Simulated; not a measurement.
# Ca7N2Tl3, PBE: a self-consistent calculation at fixed positions

Program: an electronic-structure code (development build), plane waves with its own PAW datasets. The cell is a slab in vacuum. It was generated, and needn't be a real material.

## Input

Lengths are in Å, energies in eV and positions fractional. Keys for the starting density, mixing and convergence are left out.

```yaml
crystal:
  lattice:
    - [13.174122, 0.0, 0.0]
    - [0.169225, 5.156228, 0.0]
    - [0.0, 0.0, 21.3480918]
  atoms:
    - { symbol: Ca, position: [0.08915, 0.004968, 0.60183795] }
    - { symbol: "N", position: [0.795099, 0.009796, 0.39816205] }
    - { symbol: "N", position: [0.274385, 0.088658, 0.5734537] }
    - { symbol: Ca, position: [0.230196, 0.023038, 0.477443] }
    - { symbol: Ca, position: [0.856893, 0.015942, 0.52020563] }
    - { symbol: Ca, position: [0.619265, 0.055742, 0.4173323] }
    - { symbol: Ca, position: [0.456032, 0.050273, 0.56145732] }
    - { symbol: Tl, position: [0.42615, 0.515515, 0.44715857] }
    - { symbol: Tl, position: [0.660834, 0.485418, 0.53926866] }
    - { symbol: Tl, position: [0.033825, 0.54661, 0.48977916] }
    - { symbol: Ca, position: [0.792595, 0.53753, 0.40959861] }
    - { symbol: Ca, position: [0.277745, 0.46801, 0.58299913] }
kpoints:
  mp_grid: { grid: [2, 4, 1], shift: [0.0, 0.5, 0.0] }
magnetization:
  spin_polarized: false
scf:
  occupations: { method: cold, width: 0.0663 }
  lower_state_search: "off"
hamiltonian:
  pseudopotentials: { kind: paw }
  xc: pbe
efield:
  axis: 3
  dipole_correction: true
basis:
  ecutwfc: 420
```

## Result

- Free energy: -47817.8904 eV per cell, -3984.8242 eV per atom (its zero depends on the PAW datasets)
- Energy extrapolated to zero smearing: -47817.8894 eV per cell
- Valence electrons: 119
- k-points at the start of the run: 4
- Spin: not polarised

Electrons near each atom are the smooth valence density's integral over a sphere (radii in Å: Ca 1.40, N 1.02, Tl 1.40). The spheres may overlap, only waves up to 11 Å⁻¹ are summed, and the values aren't ionic charges.

| Atom | Electrons |
|---|---|
| Ca 1 | 8.36 |
| N 2 | 4.51 |
| N 3 | 4.81 |
| Ca 4 | 8.55 |
| Ca 5 | 8.33 |
| Ca 6 | 8.44 |
| Ca 7 | 8.40 |
| Tl 8 | 11.23 |
| Tl 9 | 11.23 |
| Tl 10 | 11.25 |
| Ca 11 | 8.40 |
| Ca 12 | 8.80 |

Long-wave Fourier components of the smooth valence density, as its integral over the cell times exp(-iG·r), in electrons:

| h k l | d, Å | Re | Im |
|---|---|---|---|
| 0 0 1 | 21.348 | -108 | 1.47 |
| 1 0 0 | 13.167 | -5.01 | -1.05 |
| 1 0 1 | 11.207 | 19.5 | 4.54 |
| 1 0 -1 | 11.207 | -10.2 | -1.82 |
| 0 0 2 | 10.674 | 78.2 | -2.61 |
| 1 0 2 | 8.292 | -26.1 | -6.68 |
| 1 0 -2 | 8.292 | 19.7 | 2.57 |
| 0 0 3 | 7.116 | -41.1 | 3.35 |
| 2 0 0 | 6.583 | -10.6 | 0.18 |
| 2 0 1 | 6.291 | 12.8 | 1.25 |
| 2 0 -1 | 6.291 | 4.12 | -2.18 |
| 1 0 3 | 6.260 | 20.7 | 6.20 |
| 1 0 -3 | 6.260 | -20.5 | -1.06 |
| 2 0 2 | 5.603 | -9.64 | -0.72 |

This state isn't known to be the ground state.
